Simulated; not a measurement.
# Ir4Zr2, PBE: a self-consistent calculation at fixed positions

Program: an electronic-structure code (development build), plane waves with its own PAW datasets. The cell is a known structure type with other elements put in, at an estimated volume. It was generated, and needn't be a real material.

## Input

Lengths are in Å, energies in eV and positions fractional. Keys for the starting density, mixing and convergence are left out.

```yaml
crystal:
  lattice:
    - [0.0, 3.553166, 3.553166]
    - [3.553166, 0.0, 3.553166]
    - [3.553166, 3.553166, 0.0]
  atoms:
    - { symbol: Ir, position: [0.625, 0.625, 0.625] }
    - { symbol: Ir, position: [0.125, 0.625, 0.625] }
    - { symbol: Ir, position: [0.625, 0.625, 0.125] }
    - { symbol: Ir, position: [0.625, 0.125, 0.625] }
    - { symbol: Zr, position: [0.0, 0.0, 0.0] }
    - { symbol: Zr, position: [0.25, 0.25, 0.25] }
kpoints:
  mp_grid: { grid: [5, 5, 5], shift: [0.0, 0.0, 0.0] }
magnetization:
  spin_polarized: false
scf:
  occupations: { method: cold, width: 0.0347 }
  lower_state_search: "off"
hamiltonian:
  pseudopotentials: { kind: paw }
  xc: pbe
basis:
  ecutwfc: 420
```

## Result

- Free energy: -56111.5684 eV per cell, -9351.9281 eV per atom (its zero depends on the PAW datasets)
- Energy extrapolated to zero smearing: -56111.5668 eV per cell
- Valence electrons: 92
- k-points at the start of the run: 10
- Spin: not polarised

Electrons near each atom are the smooth valence density's integral over a sphere (radii in Å: Ir 1.40, Zr 1.40). The spheres may overlap, only waves up to 11 Å⁻¹ are summed, and the values aren't ionic charges.

| Atom | Electrons |
|---|---|
| Ir 1 | 16.68 |
| Ir 2 | 16.68 |
| Ir 3 | 16.68 |
| Ir 4 | 16.68 |
| Zr 5 | 10.27 |
| Zr 6 | 10.27 |

Long-wave Fourier components of the smooth valence density, as its integral over the cell times exp(-iG·r), in electrons:

| h k l | d, Å | Re | Im |
|---|---|---|---|
| 0 0 1 | 4.103 | -9.85 | 9.85 |
| 0 1 0 | 4.103 | -9.85 | 9.85 |
| 1 0 0 | 4.103 | -9.85 | 9.85 |
| 1 1 1 | 4.103 | -9.85 | -9.85 |
| 0 1 -1 | 2.513 | 9.22 | 0.00 |
| 1 0 -1 | 2.513 | 9.22 | 0.00 |
| 1 1 2 | 2.513 | 9.22 | 0.00 |
| 1 -1 0 | 2.513 | 9.22 | 0.00 |
| 1 2 1 | 2.513 | 9.22 | 0.00 |
| 2 1 1 | 2.513 | 9.22 | 0.00 |
| 0 1 2 | 2.143 | 12.7 | 12.7 |
| 0 2 1 | 2.143 | 12.7 | 12.7 |
| 1 0 2 | 2.143 | 12.7 | 12.7 |
| 1 1 -1 | 2.143 | 12.7 | -12.7 |

This state isn't known to be the ground state.
